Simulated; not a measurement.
# F12V2Hf2, PBE +U: a self-consistent calculation at fixed positions

Program: an electronic-structure code (development build), plane waves with its own PAW datasets. The cell is a slab in vacuum. It was generated, and needn't be a real material.

## Input

Lengths are in Å, energies in eV and positions fractional. Keys for the starting density, mixing and convergence are left out.

```yaml
crystal:
  lattice:
    - [5.754222, 0.0, 0.0]
    - [3.22316, 4.846251, 0.0]
    - [0.0, 0.0, 25.66912332]
  atoms:
    - { symbol: F, position: [0.9938, 0.401368, 0.42694566] }
    - { symbol: F, position: [0.340505, 0.688796, 0.61540725] }
    - { symbol: F, position: [0.283715, 0.790675, 0.33189705] }
    - { symbol: F, position: [0.639605, 0.069115, 0.52362573] }
    - { symbol: F, position: [0.465005, 0.920303, 0.42611849] }
    - { symbol: F, position: [0.810385, 0.207943, 0.61739441] }
    - { symbol: F, position: [0.809634, 0.283409, 0.33153512] }
    - { symbol: F, position: [0.148479, 0.570429, 0.52435306] }
    - { symbol: F, position: [0.287675, 0.27873, 0.33113714] }
    - { symbol: F, position: [0.663577, 0.553485, 0.52474897] }
    - { symbol: F, position: [0.967141, 0.938921, 0.42408765] }
    - { symbol: F, position: [0.339751, 0.201196, 0.61930114] }
    - { symbol: V, position: [0.807274, 0.747818, 0.47674036], spin: 2.0 }
    - { symbol: V, position: [0.154702, 0.030775, 0.66886286], spin: -2.0 }
    - { symbol: Hf, position: [0.129719, 0.098576, 0.37955899] }
    - { symbol: Hf, position: [0.496413, 0.384809, 0.57613561] }
kpoints:
  mp_grid: { grid: [4, 4, 1], shift: [0.5, 0.0, 0.0] }
magnetization:
  spin_polarized: true
scf:
  occupations: { method: fermi_dirac }
hamiltonian:
  pseudopotentials: { kind: paw }
  xc: pbe
  hubbard:
    projectors: all-electron-ortho-atomic
    sites: [{ species: V, l: d, u_eff: 3.31 }]
efield:
  axis: 3
  dipole_correction: true
basis:
  ecutwfc: 420
```

## Result

- Free energy: -46976.5413 eV per cell, -2936.0338 eV per atom (its zero depends on the PAW datasets)
- Energy extrapolated to zero smearing: -46976.4067 eV per cell
- Valence electrons: 162
- k-points at the start of the run: 8
- Spin: collinear
- Total spin moment of the cell: about -2.1 μB

Electrons near each atom are the smooth valence density's integral over a sphere (radii in Å: F 0.96, V 1.40, Hf 1.40). The spheres may overlap, only waves up to 11 Å⁻¹ are summed, and the values aren't ionic charges. The spin moments are the program's own, from other spheres that don't overlap.

| Atom | Electrons | Spin moment, μB |
|---|---|---|
| F 1 | 6.80 | -0.01 |
| F 2 | 6.88 | -0.01 |
| F 3 | 6.67 | -0.11 |
| F 4 | 6.77 | 0.00 |
| F 5 | 6.76 | -0.01 |
| F 6 | 6.84 | -0.01 |
| F 7 | 6.64 | -0.16 |
| F 8 | 6.73 | 0.00 |
| F 9 | 6.55 | -0.29 |
| F 10 | 6.71 | 0.00 |
| F 11 | 6.74 | 0.00 |
| F 12 | 6.73 | -0.01 |
| V 13 | 11.97 | 1.93 |
| V 14 | 11.64 | -2.45 |
| Hf 15 | 24.67 | 0.01 |
| Hf 16 | 24.84 | 0.00 |

Long-wave Fourier components of the smooth valence density, as its integral over the cell times exp(-iG·r), in electrons:

| h k l | d, Å | Re | Im |
|---|---|---|---|
| 0 0 1 | 25.669 | -126 | -7.09 |
| 0 0 2 | 12.835 | 44.5 | 5.19 |
| 0 0 3 | 8.556 | 24.3 | 5.86 |
| 0 0 4 | 6.417 | -44.5 | -16.7 |
| 0 0 5 | 5.134 | 24.8 | 17.6 |
| 1 1 0 | 5.101 | 18.9 | -15.5 |
| 1 1 1 | 5.003 | -28.9 | 15.6 |
| 1 1 -1 | 5.003 | 8.26 | -7.87 |
| 0 1 0 | 4.846 | 12.2 | -27.1 |
| 1 0 0 | 4.791 | 0.65 | -21.0 |
| 0 1 1 | 4.762 | -2.79 | 3.77 |
| 0 1 -1 | 4.762 | -4.01 | 28.9 |
| 1 1 2 | 4.740 | 23.7 | -0.65 |
| 1 1 -2 | 4.740 | -40.5 | 41.4 |

This state isn't known to be the ground state.
